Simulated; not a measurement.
# Rb4Ga4H8, r2SCAN: a self-consistent calculation at fixed positions

Program: an electronic-structure code (development build), plane waves with its own PAW datasets. The cell is strained, with displaced atoms. It was generated, and needn't be a real material.

## Input

Lengths are in Å, energies in eV and positions fractional. Keys for the starting density, mixing and convergence are left out.

```yaml
crystal:
  lattice:
    - [7.447997, 0.010062, -0.072251]
    - [0.006053, 4.535992, -0.004783]
    - [-0.092539, -0.010183, 9.66116]
  atoms:
    - { symbol: Rb, position: [0.3897, 0.293563, 0.179835] }
    - { symbol: Rb, position: [0.119166, 0.757364, 0.668494] }
    - { symbol: Rb, position: [0.885317, 0.303856, 0.312107] }
    - { symbol: Rb, position: [0.590209, 0.746922, 0.840753] }
    - { symbol: Ga, position: [0.430651, 0.248242, 0.529075] }
    - { symbol: Ga, position: [0.081942, 0.763237, 0.041291] }
    - { symbol: Ga, position: [0.932862, 0.252303, 0.974163] }
    - { symbol: Ga, position: [0.555685, 0.742516, 0.471875] }
    - { symbol: H, position: [0.225728, 0.264464, 0.48482] }
    - { symbol: H, position: [0.288564, 0.768088, 0.99204] }
    - { symbol: H, position: [0.710529, 0.230349, 0.016908] }
    - { symbol: H, position: [0.792484, 0.771387, 0.531186] }
    - { symbol: H, position: [0.116393, 0.722192, 0.210527] }
    - { symbol: H, position: [0.402055, 0.266136, 0.692945] }
    - { symbol: H, position: [0.612146, 0.759088, 0.284159] }
    - { symbol: H, position: [0.914832, 0.23287, 0.791835] }
kpoints:
  mp_grid: { grid: [3, 4, 2], shift: [0.0, 0.5, 0.5] }
magnetization:
  spin_polarized: false
scf:
  occupations: { method: fermi_dirac }
  lower_state_search: "off"
hamiltonian:
  pseudopotentials: { kind: paw }
  xc: r2scan
basis:
  ecutwfc: 500
```

## Result

- Free energy: -28404.9402 eV per cell, -1775.3088 eV per atom (its zero depends on the PAW datasets)
- Energy extrapolated to zero smearing: -28404.9402 eV per cell
- Valence electrons: 96
- k-points at the start of the run: 12
- Spin: not polarised

Electrons near each atom are the smooth valence density's integral over a sphere (radii in Å: Rb 1.40, Ga 1.40, H 0.66). The spheres may overlap, only waves up to 11 Å⁻¹ are summed, and the values aren't ionic charges.

| Atom | Electrons |
|---|---|
| Rb 1 | 7.46 |
| Rb 2 | 7.45 |
| Rb 3 | 7.46 |
| Rb 4 | 7.45 |
| Ga 5 | 12.41 |
| Ga 6 | 12.28 |
| Ga 7 | 12.14 |
| Ga 8 | 12.06 |
| H 9 | 0.69 |
| H 10 | 0.69 |
| H 11 | 0.66 |
| H 12 | 0.63 |
| H 13 | 0.67 |
| H 14 | 0.69 |
| H 15 | 0.63 |
| H 16 | 0.64 |

Long-wave Fourier components of the smooth valence density, as its integral over the cell times exp(-iG·r), in electrons:

| h k l | d, Å | Re | Im |
|---|---|---|---|
| 0 0 1 | 9.660 | 0.55 | -2.07 |
| 1 0 0 | 7.447 | -1.75 | -2.96 |
| 1 0 -1 | 5.954 | 31.2 | 2.01 |
| 1 0 1 | 5.844 | 32.0 | -0.39 |
| 0 0 2 | 4.830 | 27.0 | -2.72 |
| 0 1 0 | 4.536 | -3.00 | 0.50 |
| 0 1 -1 | 4.109 | 9.61 | -3.36 |
| 0 1 1 | 4.103 | -7.38 | 3.16 |
| 1 0 -2 | 4.088 | 16.9 | 1.92 |
| 1 0 2 | 4.017 | -20.0 | -3.68 |
| 1 1 0 | 3.878 | 3.10 | -1.89 |
| 1 -1 0 | 3.869 | -1.17 | 0.42 |
| 2 0 0 | 3.724 | 28.4 | 0.54 |
| 1 1 -1 | 3.614 | 14.5 | -1.40 |

This state isn't known to be the ground state.
